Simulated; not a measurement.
# O4EuGeLi2, PBE: a self-consistent calculation at fixed positions

Program: an electronic-structure code (development build), plane waves with its own PAW datasets. The cell is a known structure type with other elements put in, then strained and with its atoms displaced. It was generated, and needn't be a real material.

## Input

Lengths are in Å, energies in eV and positions fractional. Keys for the starting density, mixing and convergence are left out.

```yaml
crystal:
  lattice:
    - [-2.550109, 2.629412, 3.27431]
    - [2.581077, -2.637333, 3.304626]
    - [2.568943, 2.656167, -3.280485]
  atoms:
    - { symbol: O, position: [0.342224, 0.340666, 0.391293] }
    - { symbol: O, position: [0.631806, 0.045203, 0.981167] }
    - { symbol: O, position: [0.941218, 0.918053, 0.584868] }
    - { symbol: O, position: [0.073959, 0.646167, 0.018907] }
    - { symbol: Eu, position: [0.49803, 0.495936, 0.993619] }
    - { symbol: Ge, position: [0.000501, 0.989625, 0.987563] }
    - { symbol: Li, position: [0.747934, 0.257591, 0.490116] }
    - { symbol: Li, position: [0.250884, 0.769307, 0.479948] }
kpoints:
  mp_grid: { grid: [5, 5, 5], shift: [0.5, 0.5, 0.5] }
magnetization:
  spin_polarized: false
scf:
  occupations: { method: fermi_dirac }
  lower_state_search: "off"
hamiltonian:
  pseudopotentials: { kind: paw }
  xc: pbe
basis:
  ecutwfc: 420
```

## Result

- Free energy: -15740.9395 eV per cell, -1967.6174 eV per atom (its zero depends on the PAW datasets)
- Energy extrapolated to zero smearing: -15740.4838 eV per cell
- Valence electrons: 61
- k-points at the start of the run: 63
- Spin: not polarised

Electrons near each atom are the smooth valence density's integral over a sphere (radii in Å: O 0.95, Eu 1.40, Ge 1.40, Li 1.40). The spheres may overlap, only waves up to 11 Å⁻¹ are summed, and the values aren't ionic charges.

| Atom | Electrons |
|---|---|
| O 1 | 5.74 |
| O 2 | 5.71 |
| O 3 | 5.78 |
| O 4 | 5.75 |
| Eu 5 | 14.94 |
| Ge 6 | 14.69 |
| Li 7 | 3.42 |
| Li 8 | 4.02 |

Long-wave Fourier components of the smooth valence density, as the integral over the cell of the density times exp(-iG·r), in electrons:

| h k l | d, Å | Re | Im |
|---|---|---|---|
| 0 1 -1 | 4.125 | 2.04 | -1.13 |
| 1 0 0 | 4.115 | 1.91 | -1.19 |
| 0 1 0 | 4.074 | 2.54 | 1.27 |
| 1 0 -1 | 4.037 | 2.59 | -0.58 |
| 0 0 1 | 3.702 | 19.5 | 0.25 |
| 1 -1 0 | 3.675 | 18.9 | -1.62 |
| 1 1 -1 | 3.289 | 11.5 | 0.23 |
| 1 -1 1 | 2.643 | 6.75 | 1.34 |
| 1 -1 -1 | 2.575 | 7.01 | -0.40 |
| 1 1 0 | 2.465 | 18.3 | 14.5 |
| 0 2 -1 | 2.461 | 21.2 | -14.3 |
| 1 1 -2 | 2.453 | 18.9 | 11.2 |
| 2 0 -1 | 2.441 | 19.4 | -15.1 |
| 1 0 1 | 2.221 | -2.72 | 4.66 |

This state isn't known to be the ground state. Spin polarisation was switched off, and a magnetic state may lie much lower.
